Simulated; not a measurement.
# Ba2Zn2Se2Rh2, PBE with spin-orbit coupling: a self-consistent calculation at fixed positions

Program: an electronic-structure code (development build), plane waves with its own PAW datasets. The cell is a known structure type with other elements put in, at an estimated volume. It was generated, and needn't be a real material.

## Input

Lengths are in Å, energies in eV and positions fractional. Keys for the starting density, mixing and convergence are left out.

```yaml
crystal:
  lattice:
    - [4.134927, 0.0, 0.0]
    - [2.067463, -6.707737, 0.0]
    - [0.0, 0.0, -6.384668]
  atoms:
    - { symbol: Ba, position: [0.39205, 0.2159, 0.75] }
    - { symbol: Ba, position: [0.60795, 0.7841, 0.25] }
    - { symbol: Zn, position: [0.09778, 0.80444, 0.75] }
    - { symbol: Zn, position: [0.90222, 0.19556, 0.25] }
    - { symbol: Se, position: [0.69394, 0.61212, 0.75] }
    - { symbol: Se, position: [0.30606, 0.38788, 0.25] }
    - { symbol: Rh, position: [0.0, 0.0, 0.0], spin: 1, spin_axis: [0.0, 0.0, -1.0] }
    - { symbol: Rh, position: [0.0, 0.0, 0.5], spin: 1, spin_axis: [0.0, 0.0, -1.0] }
kpoints:
  mp_grid: { grid: [5, 3, 3], shift: [0.5, 0.5, 0.0] }
magnetization:
  noncollinear: true
  spin_orbit: true
scf:
  occupations: { method: fermi_dirac }
hamiltonian:
  pseudopotentials: { kind: paw_fr }
  xc: pbe
basis:
  ecutwfc: 420
```

## Result

- Free energy: -42293.2769 eV per cell, -5286.6596 eV per atom (its zero depends on the PAW datasets)
- Energy extrapolated to zero smearing: -42293.1965 eV per cell
- Valence electrons: 110
- k-points at the start of the run: 16
- Spin: spinor wavefunctions, with every site's spin moment under 0.01 μB

Electrons near each atom are the smooth valence density's integral over a sphere (radii in Å: Ba 1.40, Zn 1.40, Se 1.40, Rh 1.40). The spheres may overlap, only waves up to 11 Å⁻¹ are summed, and the values aren't ionic charges.

| Atom | Electrons |
|---|---|
| Ba 1 | 7.47 |
| Ba 2 | 7.47 |
| Zn 3 | 12.50 |
| Zn 4 | 12.50 |
| Se 5 | 15.06 |
| Se 6 | 15.06 |
| Rh 7 | 16.88 |
| Rh 8 | 16.88 |

Long-wave Fourier components of the smooth valence density, as its integral over the cell times exp(-iG·r), in electrons:

| h k l | d, Å | Re | Im |
|---|---|---|---|
| 0 1 0 | 6.708 | 19.3 | 0.00 |
| 0 1 1 | 4.625 | -24.5 | 0.00 |
| 0 1 -1 | 4.625 | 24.5 | 0.00 |
| 1 1 0 | 3.951 | 24.8 | 0.00 |
| 1 0 0 | 3.951 | 24.8 | 0.00 |
| 1 0 1 | 3.360 | -6.52 | 0.00 |
| 1 0 -1 | 3.360 | 6.52 | 0.00 |
| 1 1 1 | 3.360 | 6.52 | 0.00 |
| 1 1 -1 | 3.360 | -6.52 | 0.00 |
| 0 2 0 | 3.354 | 6.05 | 0.00 |
| 0 0 2 | 3.192 | -24.8 | 0.00 |
| 1 2 0 | 3.036 | 39.7 | 0.00 |
| 1 -1 0 | 3.036 | 39.7 | 0.00 |
| 0 2 1 | 2.969 | 13.6 | 0.00 |

This state isn't known to be the ground state.
